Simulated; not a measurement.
# Ag3Fe3Se6, r2SCAN: a self-consistent calculation at fixed positions

Program: an electronic-structure code (development build), plane waves with its own PAW datasets. The cell is a known structure type with other elements put in, at an estimated volume. It was generated, and needn't be a real material.

## Input

Lengths are in Å, energies in eV and positions fractional. Keys for the starting density, mixing and convergence are left out.

```yaml
crystal:
  lattice:
    - [3.550644, 6.149894, 0.0]
    - [-3.550644, 6.149894, 0.0]
    - [0.0, 0.0, 5.316623]
  atoms:
    - { symbol: Ag, position: [0.0, 0.0, 0.0] }
    - { symbol: Fe, position: [0.5, 0.5, 0.5] }
    - { symbol: Fe, position: [0.0, 0.5, 0.5] }
    - { symbol: Fe, position: [0.5, 0.0, 0.5] }
    - { symbol: Se, position: [0.1667, 0.6666, 0.75] }
    - { symbol: Se, position: [0.1667, 0.1667, 0.75] }
    - { symbol: Se, position: [0.6666, 0.1667, 0.75] }
    - { symbol: Se, position: [0.8333, 0.3334, 0.25] }
    - { symbol: Se, position: [0.3334, 0.8333, 0.25] }
    - { symbol: Se, position: [0.8333, 0.8333, 0.25] }
    - { symbol: Ag, position: [0.3333, 0.3334, 0.25] }
    - { symbol: Ag, position: [0.6667, 0.6666, 0.75] }
kpoints:
  mp_grid: { grid: [3, 3, 4], shift: [0.0, 0.0, 0.0] }
magnetization:
  spin_polarized: false
scf:
  occupations: { method: cold, width: 0.2297 }
  lower_state_search: "off"
hamiltonian:
  pseudopotentials: { kind: paw }
  xc: r2scan
basis:
  ecutwfc: 500
```

## Result

- Free energy: -69132.1563 eV per cell, -5761.0130 eV per atom (its zero depends on the PAW datasets)
- Energy extrapolated to zero smearing: -69132.1619 eV per cell
- Valence electrons: 201
- k-points at the start of the run: 14
- Spin: not polarised

Electrons near each atom are the smooth valence density's integral over a sphere (radii in Å: Ag 1.40, Fe 1.40, Se 1.40). The spheres may overlap, only waves up to 11 Å⁻¹ are summed, and the values aren't ionic charges.

| Atom | Electrons |
|---|---|
| Ag 1 | 18.53 |
| Fe 2 | 15.80 |
| Fe 3 | 15.80 |
| Fe 4 | 15.80 |
| Se 5 | 15.07 |
| Se 6 | 15.07 |
| Se 7 | 15.07 |
| Se 8 | 15.07 |
| Se 9 | 15.07 |
| Se 10 | 15.07 |
| Ag 11 | 18.08 |
| Ag 12 | 18.08 |

Long-wave Fourier components of the smooth valence density, as the integral over the cell of the density times exp(-iG·r), in electrons:

| h k l | d, Å | Re | Im |
|---|---|---|---|
| 0 1 0 | 6.150 | -0.34 | 0.00 |
| 1 0 0 | 6.150 | -0.32 | 0.00 |
| 1 1 0 | 6.150 | -0.32 | 0.00 |
| 0 0 1 | 5.317 | -26.2 | 0.00 |
| 0 1 1 | 4.022 | 24.0 | 0.00 |
| 0 1 -1 | 4.022 | 31.7 | 0.00 |
| 1 0 1 | 4.022 | 24.0 | 0.00 |
| 1 0 -1 | 4.022 | 31.7 | 0.00 |
| 1 1 1 | 4.022 | 31.7 | 0.00 |
| 1 1 -1 | 4.022 | 24.0 | 0.00 |
| 1 -1 0 | 3.551 | 5.61 | 0.00 |
| 1 2 0 | 3.551 | 5.61 | 0.00 |
| 2 1 0 | 3.551 | 5.61 | 0.00 |
| 0 2 0 | 3.075 | 1.70 | 0.00 |

This state isn't known to be the ground state. Spin polarisation was switched off, and a magnetic state may lie much lower.
